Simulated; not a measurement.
# Mn2VGa, PBE: a self-consistent calculation at fixed positions

Program: an electronic-structure code (development build), plane waves with its own PAW datasets. The cell matches entry 1523348 of the Crystallography Open Database, at 1.027 times its volume per atom.

## Input

Lengths are in Å, energies in eV and positions fractional. Keys for the starting density, mixing and convergence are left out.

```yaml
crystal:
  lattice:
    - [0.0, 3.074753, 3.074753]
    - [3.074753, 0.0, 3.074753]
    - [3.074753, 3.074753, 0.0]
  atoms:
    - { symbol: Mn, position: [0.25, 0.25, 0.25] }
    - { symbol: Mn, position: [0.75, 0.75, 0.75] }
    - { symbol: V, position: [0.5, 0.5, 0.5] }
    - { symbol: Ga, position: [0.0, 0.0, 0.0] }
kpoints:
  mp_grid: { grid: [5, 5, 5], shift: [0.0, 0.0, 0.0] }
magnetization:
  spin_polarized: false
scf:
  occupations: { method: fermi_dirac }
  lower_state_search: "off"
hamiltonian:
  pseudopotentials: { kind: paw }
  xc: pbe
basis:
  ecutwfc: 420
```

## Result

- Free energy: -14492.8739 eV per cell, -3623.2185 eV per atom (its zero depends on the PAW datasets)
- Energy extrapolated to zero smearing: -14492.7782 eV per cell
- Valence electrons: 56
- k-points at the start of the run: 10
- Spin: not polarised

Electrons near each atom are the smooth valence density's integral over a sphere (radii in Å: Mn 1.40, V 1.40, Ga 1.40). The spheres may overlap, only waves up to 11 Å⁻¹ are summed, and the values aren't ionic charges.

| Atom | Electrons |
|---|---|
| Mn 1 | 14.51 |
| Mn 2 | 14.51 |
| V 3 | 12.06 |
| Ga 4 | 12.19 |

Long-wave Fourier components of the smooth valence density, as the integral over the cell of the density times exp(-iG·r), in electrons:

| h k l | d, Å | Re | Im |
|---|---|---|---|
| 0 0 1 | 3.550 | 0.60 | 0.00 |
| 0 1 0 | 3.550 | 0.60 | 0.00 |
| 1 0 0 | 3.550 | 0.60 | 0.00 |
| 1 1 1 | 3.550 | 0.60 | 0.00 |
| 0 1 1 | 3.075 | -3.47 | 0.00 |
| 1 0 1 | 3.075 | -3.47 | 0.00 |
| 1 1 0 | 3.075 | -3.47 | 0.00 |
| 0 1 -1 | 2.174 | 29.7 | 0.00 |
| 1 0 -1 | 2.174 | 29.7 | 0.00 |
| 1 1 2 | 2.174 | 29.7 | 0.00 |
| 1 2 1 | 2.174 | 29.7 | 0.00 |
| 1 -1 0 | 2.174 | 29.7 | 0.00 |
| 2 1 1 | 2.174 | 29.7 | 0.00 |
| 0 1 2 | 1.854 | 1.39 | 0.00 |

This state isn't known to be the ground state. Spin polarisation was switched off, and a magnetic state may lie much lower.
